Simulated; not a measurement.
# K2Nb2S8Ag4, PBE: a self-consistent calculation at fixed positions

Program: an electronic-structure code (development build), plane waves with its own PAW datasets. The cell is a slab in vacuum. It was generated, and needn't be a real material.

## Input

Lengths are in Å, energies in eV and positions fractional. Keys for the starting density, mixing and convergence are left out.

```yaml
crystal:
  lattice:
    - [7.263882, 0.0, 0.0]
    - [-0.108376, -9.289992, 0.0]
    - [0.0, 0.0, 21.21324044]
  atoms:
    - { symbol: K, position: [0.754582, 0.507058, 0.59927381] }
    - { symbol: K, position: [0.258674, 0.675132, 0.45017323] }
    - { symbol: Nb, position: [0.743839, 0.844195, 0.4916057] }
    - { symbol: Nb, position: [0.245521, 0.257307, 0.44014406] }
    - { symbol: S, position: [0.760445, 0.010875, 0.40873823] }
    - { symbol: S, position: [0.253622, 0.029023, 0.40072619] }
    - { symbol: Ag, position: [0.734235, 0.939778, 0.59511143] }
    - { symbol: Ag, position: [0.234758, 0.336435, 0.5520285] }
    - { symbol: S, position: [0.003109, 0.897149, 0.55141654] }
    - { symbol: S, position: [0.986414, 0.301953, 0.49560202] }
    - { symbol: S, position: [0.479517, 0.889314, 0.54055456] }
    - { symbol: S, position: [0.503554, 0.295793, 0.49656043] }
    - { symbol: Ag, position: [0.999343, 0.053979, 0.45682815] }
    - { symbol: Ag, position: [0.499282, 0.056327, 0.4701186] }
    - { symbol: S, position: [0.752967, 0.636861, 0.45825438] }
    - { symbol: S, position: [0.2409, 0.559188, 0.59301001] }
kpoints:
  mp_grid: { grid: [3, 2, 1], shift: [0.0, 0.5, 0.0] }
magnetization:
  spin_polarized: false
scf:
  occupations: { method: fermi_dirac }
hamiltonian:
  pseudopotentials: { kind: paw }
  xc: pbe
basis:
  ecutwfc: 420
efield:
  axis: 3
  dipole_correction: true
```

## Result

- Free energy: -49758.1320 eV per cell, -3109.8832 eV per atom (its zero depends on the PAW datasets)
- Energy extrapolated to zero smearing: -49757.9874 eV per cell
- Valence electrons: 168
- k-points at the start of the run: 3
- Spin: not polarised

Electrons near each atom are the smooth valence density's integral over a sphere (radii in Å: K 1.40, Nb 1.40, S 1.32, Ag 1.40). The spheres may overlap, only waves up to 11 Å⁻¹ are summed, and the values aren't ionic charges.

| Atom | Electrons |
|---|---|
| K 1 | 7.79 |
| K 2 | 7.80 |
| Nb 3 | 12.30 |
| Nb 4 | 11.87 |
| S 5 | 5.83 |
| S 6 | 5.66 |
| Ag 7 | 18.51 |
| Ag 8 | 18.62 |
| S 9 | 5.58 |
| S 10 | 5.63 |
| S 11 | 5.85 |
| S 12 | 5.62 |
| Ag 13 | 18.86 |
| Ag 14 | 18.79 |
| S 15 | 5.60 |
| S 16 | 5.25 |

Long-wave Fourier components of the smooth valence density, as its integral over the cell times exp(-iG·r), in electrons:

| h k l | d, Å | Re | Im |
|---|---|---|---|
| 0 0 1 | 21.213 | -154 | 3.28 |
| 0 0 2 | 10.607 | 116 | -3.02 |
| 0 1 0 | 9.290 | 43.1 | -14.0 |
| 0 1 1 | 8.510 | -46.2 | 3.38 |
| 0 1 -1 | 8.510 | -33.4 | 24.8 |
| 1 0 0 | 7.263 | 0.33 | -0.40 |
| 0 0 3 | 7.071 | -68.7 | -2.56 |
| 0 1 2 | 6.988 | 41.3 | 4.55 |
| 0 1 -2 | 6.988 | 20.9 | -32.5 |
| 1 0 1 | 6.872 | -9.70 | 0.51 |
| 1 0 -1 | 6.872 | 9.79 | 3.09 |
| 1 0 2 | 5.993 | 13.9 | -2.93 |
| 1 0 -2 | 5.993 | -16.1 | -7.35 |
| 1 -1 0 | 5.755 | 32.5 | 29.9 |

This state isn't known to be the ground state.
